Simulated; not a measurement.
# RbNbO3, r2SCAN: a self-consistent calculation at fixed positions

Program: an electronic-structure code (development build), plane waves with its own PAW datasets. The cell is disordered. It was generated, and needn't be a real material.

## Input

Lengths are in Å, energies in eV and positions fractional. Keys for the starting density, mixing and convergence are left out.

```yaml
crystal:
  lattice:
    - [4.059335, 0.688028, -0.87446]
    - [0.841319, 3.765306, 0.481417]
    - [0.603468, -0.182652, 4.546245]
  atoms:
    - { symbol: Rb, position: [0.114653, 0.423115, 0.287421] }
    - { symbol: Nb, position: [0.591834, 0.621948, 0.728528] }
    - { symbol: O, position: [0.709838, 0.101745, 0.549558] }
    - { symbol: O, position: [0.485663, 0.807322, 0.175291] }
    - { symbol: O, position: [0.539932, 0.112886, 0.936217] }
kpoints:
  mp_grid: { grid: [5, 5, 4], shift: [0.5, 0.5, 0.0] }
magnetization:
  spin_polarized: false
scf:
  occupations: { method: fermi_dirac }
  lower_state_search: "off"
hamiltonian:
  pseudopotentials: { kind: paw }
  xc: r2scan
basis:
  ecutwfc: 500
```

## Result

- Free energy: -9541.7372 eV per cell, -1908.3474 eV per atom (its zero depends on the PAW datasets)
- Energy extrapolated to zero smearing: -9541.6720 eV per cell
- Valence electrons: 40
- k-points at the start of the run: 51
- Spin: not polarised

Electrons near each atom are the smooth valence density's integral over a sphere (radii in Å: Rb 1.40, Nb 1.40, O 0.95). The spheres may overlap, only waves up to 11 Å⁻¹ are summed, and the values aren't ionic charges.

| Atom | Electrons |
|---|---|
| Rb 1 | 7.70 |
| Nb 2 | 11.15 |
| O 3 | 5.65 |
| O 4 | 5.61 |
| O 5 | 5.62 |

Long-wave Fourier components of the smooth valence density, as the integral over the cell of the density times exp(-iG·r), in electrons:

| h k l | d, Å | Re | Im |
|---|---|---|---|
| 0 0 1 | 4.520 | -0.58 | 2.16 |
| 1 0 0 | 3.921 | -13.9 | 6.68 |
| 0 1 0 | 3.613 | -0.92 | 1.57 |
| 1 1 0 | 3.304 | -4.94 | -2.31 |
| 1 0 -1 | 3.178 | 3.94 | 3.89 |
| 0 1 1 | 3.057 | 0.86 | 1.49 |
| 1 0 1 | 2.785 | -12.2 | -8.95 |
| 1 1 1 | 2.702 | -2.99 | 3.34 |
| 0 1 -1 | 2.634 | 1.86 | 1.66 |
| 1 1 -1 | 2.634 | -3.88 | -6.81 |
| 1 -1 0 | 2.284 | -3.72 | 7.16 |
| 0 0 2 | 2.260 | -3.66 | -2.36 |
| 1 -1 -1 | 2.197 | -5.07 | -7.13 |
| 1 0 -2 | 2.081 | -1.15 | -0.14 |

This state isn't known to be the ground state.
